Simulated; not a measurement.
# MnC15, r2SCAN: a self-consistent calculation at fixed positions

Program: an electronic-structure code (development build), plane waves with its own PAW datasets. The cell is a crystal's, with a point defect. It was generated, and needn't be a real material.

## Input

Lengths are in Å, energies in eV and positions fractional. Keys for the starting density, mixing and convergence are left out.

```yaml
crystal:
  lattice:
    - [0.0, 3.57641127, 3.57641127]
    - [3.57641127, 0.0, 3.57641127]
    - [3.57641127, 3.57641127, 0.0]
  atoms:
    - { symbol: Mn, position: [0.0, 0.0, 0.0], spin: 4.0 }
    - { symbol: C, position: [0.0, 0.0, 0.5] }
    - { symbol: C, position: [0.0, 0.5, 0.0] }
    - { symbol: C, position: [0.0, 0.5, 0.5] }
    - { symbol: C, position: [0.5, 0.0, 0.0] }
    - { symbol: C, position: [0.5, 0.0, 0.5] }
    - { symbol: C, position: [0.5, 0.5, 0.0] }
    - { symbol: C, position: [0.5, 0.5, 0.5] }
    - { symbol: C, position: [0.125, 0.125, 0.125] }
    - { symbol: C, position: [0.125, 0.125, 0.625] }
    - { symbol: C, position: [0.125, 0.625, 0.125] }
    - { symbol: C, position: [0.125, 0.625, 0.625] }
    - { symbol: C, position: [0.625, 0.125, 0.125] }
    - { symbol: C, position: [0.625, 0.125, 0.625] }
    - { symbol: C, position: [0.625, 0.625, 0.125] }
    - { symbol: C, position: [0.625, 0.625, 0.625] }
kpoints:
  mp_grid: { grid: [4, 4, 4], shift: [0.0, 0.0, 0.0] }
magnetization:
  spin_polarized: true
scf:
  occupations: { method: fermi_dirac, width: 0.0347 }
hamiltonian:
  pseudopotentials: { kind: paw }
  xc: r2scan
basis:
  ecutwfc: 500
total_charge: -1
```

## Result

- Free energy: -7649.1482 eV per cell, -478.0718 eV per atom (its zero depends on the PAW datasets)
- Energy extrapolated to zero smearing: -7649.1482 eV per cell
- Valence electrons: 76
- k-points at the start of the run: 8
- Spin: collinear, with every site's spin moment under 0.01 μB

Electrons near each atom are the smooth valence density's integral over a sphere (radii in Å: Mn 1.40, C 1.06). The spheres may overlap, only waves up to 11 Å⁻¹ are summed, and the values aren't ionic charges.

| Atom | Electrons |
|---|---|
| Mn 1 | 19.09 |
| C 2 | 4.75 |
| C 3 | 4.75 |
| C 4 | 4.75 |
| C 5 | 4.75 |
| C 6 | 4.75 |
| C 7 | 4.75 |
| C 8 | 4.73 |
| C 9 | 5.21 |
| C 10 | 5.21 |
| C 11 | 5.21 |
| C 12 | 4.74 |
| C 13 | 5.21 |
| C 14 | 4.74 |
| C 15 | 4.74 |
| C 16 | 4.74 |

Long-wave Fourier components of the smooth valence density, as its integral over the cell times exp(-iG·r), in electrons:

| h k l | d, Å | Re | Im |
|---|---|---|---|
| 0 1 0 | 4.130 | 9.59 | -0.10 |
| 1 0 0 | 4.130 | 9.59 | -0.10 |
| 1 1 1 | 4.130 | 9.59 | 0.10 |
| 0 0 1 | 4.130 | 9.59 | -0.10 |
| 0 1 1 | 3.576 | 9.05 | 0.00 |
| 1 0 1 | 3.576 | 9.05 | 0.00 |
| 1 1 0 | 3.576 | 9.05 | 0.00 |
| 1 1 2 | 2.529 | 7.64 | 0.00 |
| 1 -1 0 | 2.529 | 7.64 | 0.00 |
| 0 1 -1 | 2.529 | 7.64 | 0.00 |
| 1 0 -1 | 2.529 | 7.64 | 0.00 |
| 1 2 1 | 2.529 | 7.64 | 0.00 |
| 2 1 1 | 2.529 | 7.64 | 0.00 |
| 1 2 2 | 2.157 | 6.78 | 0.09 |

This state isn't known to be the ground state.
